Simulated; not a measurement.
# BiAgCs2Br6, a composed functional: a self-consistent calculation at fixed positions

Program: an electronic-structure code (development build), plane waves with its own PAW datasets. The cell is a slab in vacuum. It was generated, and needn't be a real material.

## Input

Lengths are in Å, energies in eV and positions fractional. Keys for the starting density, mixing and convergence are left out.

```yaml
crystal:
  lattice:
    - [7.924641, 0.0, 0.0]
    - [-0.002308, 11.22018, 0.0]
    - [0.0, 0.0, 13.263292]
  atoms:
    - { symbol: Bi, position: [0.877443, 0.129933, 0.084273] }
    - { symbol: Ag, position: [0.862296, 0.616094, 0.072078] }
    - { symbol: Cs, position: [0.386407, 0.384034, 0.101424] }
    - { symbol: Cs, position: [0.382345, 0.885793, 0.078749] }
    - { symbol: Br, position: [0.890999, 0.377864, 0.080765] }
    - { symbol: Br, position: [0.634733, 0.127668, 0.224795] }
    - { symbol: Br, position: [0.862064, 0.848679, 0.084934] }
    - { symbol: Br, position: [0.637648, 0.613972, 0.226974] }
    - { symbol: Br, position: [0.138114, 0.12153, 0.232626] }
    - { symbol: Br, position: [0.116769, 0.610604, 0.218142] }
kpoints:
  mp_grid: { grid: [3, 2, 1], shift: [0.0, 0.0, 0.0] }
magnetization:
  spin_polarized: false
scf:
  occupations: { method: methfessel_paxton, width: 0.1035 }
  lower_state_search: "off"
hamiltonian:
  pseudopotentials: { kind: paw }
  xc: { exchange: b88, correlation: pbe }
basis:
  ecutwfc: 420
```

## Result

- Free energy: -48215.5386 eV per cell, -4821.5539 eV per atom (its zero depends on the PAW datasets)
- Energy extrapolated to zero smearing: -48215.5406 eV per cell
- Valence electrons: 94
- k-points at the start of the run: 4
- Spin: not polarised

Electrons near each atom are the smooth valence density's integral over a sphere (radii in Å: Bi 1.40, Ag 1.40, Cs 1.40, Br 1.40). The spheres may overlap, only waves up to 11 Å⁻¹ are summed, and the values aren't ionic charges.

| Atom | Electrons |
|---|---|
| Bi 1 | 12.61 |
| Ag 2 | 17.93 |
| Cs 3 | 6.68 |
| Cs 4 | 6.67 |
| Br 5 | 6.05 |
| Br 6 | 6.02 |
| Br 7 | 6.04 |
| Br 8 | 6.03 |
| Br 9 | 5.98 |
| Br 10 | 6.02 |

Long-wave Fourier components of the smooth valence density, as its integral over the cell times exp(-iG·r), in electrons:

| h k l | d, Å | Re | Im |
|---|---|---|---|
| 0 0 1 | 13.263 | 58.5 | -58.0 |
| 0 1 0 | 11.220 | -5.99 | 2.36 |
| 0 1 1 | 8.566 | -5.25 | 6.52 |
| 0 1 -1 | 8.566 | -4.50 | 0.43 |
| 1 0 0 | 7.925 | 19.6 | 22.3 |
| 1 0 1 | 6.803 | 26.8 | 10.5 |
| 1 0 -1 | 6.803 | 6.94 | 27.8 |
| 0 0 2 | 6.632 | 5.76 | -54.5 |
| 1 -1 0 | 6.474 | 0.27 | -5.80 |
| 1 1 0 | 6.472 | -7.28 | -3.03 |
| 1 -1 1 | 5.818 | -3.12 | -6.00 |
| 1 -1 -1 | 5.818 | 1.39 | -3.90 |
| 1 1 1 | 5.817 | -7.05 | 0.21 |
| 1 1 -1 | 5.817 | -5.82 | -5.25 |

This state isn't known to be the ground state.
